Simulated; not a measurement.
# As2Rh2La2, r2SCAN: a self-consistent calculation at fixed positions

Program: an electronic-structure code (development build), plane waves with its own PAW datasets. The cell is strained, with displaced atoms. It was generated, and needn't be a real material.

## Input

Lengths are in Å, energies in eV and positions fractional. Keys for the starting density, mixing and convergence are left out.

```yaml
crystal:
  lattice:
    - [0.00082, 4.096149, -0.006636]
    - [4.1072, 0.00082, -0.006783]
    - [2.06612, 2.060332, -7.32351]
  atoms:
    - { symbol: As, position: [0.983016, 0.008967, 0.014006] }
    - { symbol: As, position: [0.753783, 0.244233, 0.509316] }
    - { symbol: Rh, position: [0.18777, 0.160474, 0.665456] }
    - { symbol: Rh, position: [0.906351, 0.445738, 0.165876] }
    - { symbol: La, position: [0.584911, 0.568143, 0.851095] }
    - { symbol: La, position: [0.331082, 0.831851, 0.338921] }
kpoints:
  mp_grid: { grid: [5, 5, 3], shift: [0.5, 0.0, 0.5] }
magnetization:
  spin_polarized: false
scf:
  occupations: { method: cold, width: 0.1005 }
  lower_state_search: "off"
hamiltonian:
  pseudopotentials: { kind: paw }
  xc: r2scan
basis:
  ecutwfc: 500
```

## Result

- Free energy: -35096.2364 eV per cell, -5849.3727 eV per atom (its zero depends on the PAW datasets)
- Energy extrapolated to zero smearing: -35096.2360 eV per cell
- Valence electrons: 86
- k-points at the start of the run: 38
- Spin: not polarised

Electrons near each atom are the smooth valence density's integral over a sphere (radii in Å: As 1.40, Rh 1.40, La 1.40). The spheres may overlap, only waves up to 11 Å⁻¹ are summed, and the values aren't ionic charges.

| Atom | Electrons |
|---|---|
| As 1 | 14.64 |
| As 2 | 14.59 |
| Rh 3 | 16.59 |
| Rh 4 | 16.66 |
| La 5 | 8.26 |
| La 6 | 8.27 |

Long-wave Fourier components of the smooth valence density, as its integral over the cell times exp(-iG·r), in electrons:

| h k l | d, Å | Re | Im |
|---|---|---|---|
| 0 0 1 | 7.317 | 0.51 | -0.82 |
| 0 1 1 | 3.958 | 5.63 | 21.9 |
| 0 1 0 | 3.951 | 4.40 | -20.2 |
| 1 0 1 | 3.948 | 22.0 | -3.99 |
| 1 0 0 | 3.941 | 19.8 | 6.08 |
| 0 0 2 | 3.658 | 6.40 | -15.0 |
| 0 1 2 | 3.147 | -4.81 | -6.37 |
| 1 0 2 | 3.142 | 4.85 | -4.71 |
| 0 1 -1 | 3.137 | -9.06 | 3.34 |
| 1 0 -1 | 3.132 | 2.65 | 8.87 |
| 1 1 1 | 2.901 | 0.02 | 0.31 |
| 1 -1 0 | 2.900 | 0.02 | -2.58 |
| 1 1 2 | 2.701 | 14.2 | 20.9 |
| 1 -1 -1 | 2.696 | 12.8 | -20.1 |

This state isn't known to be the ground state.
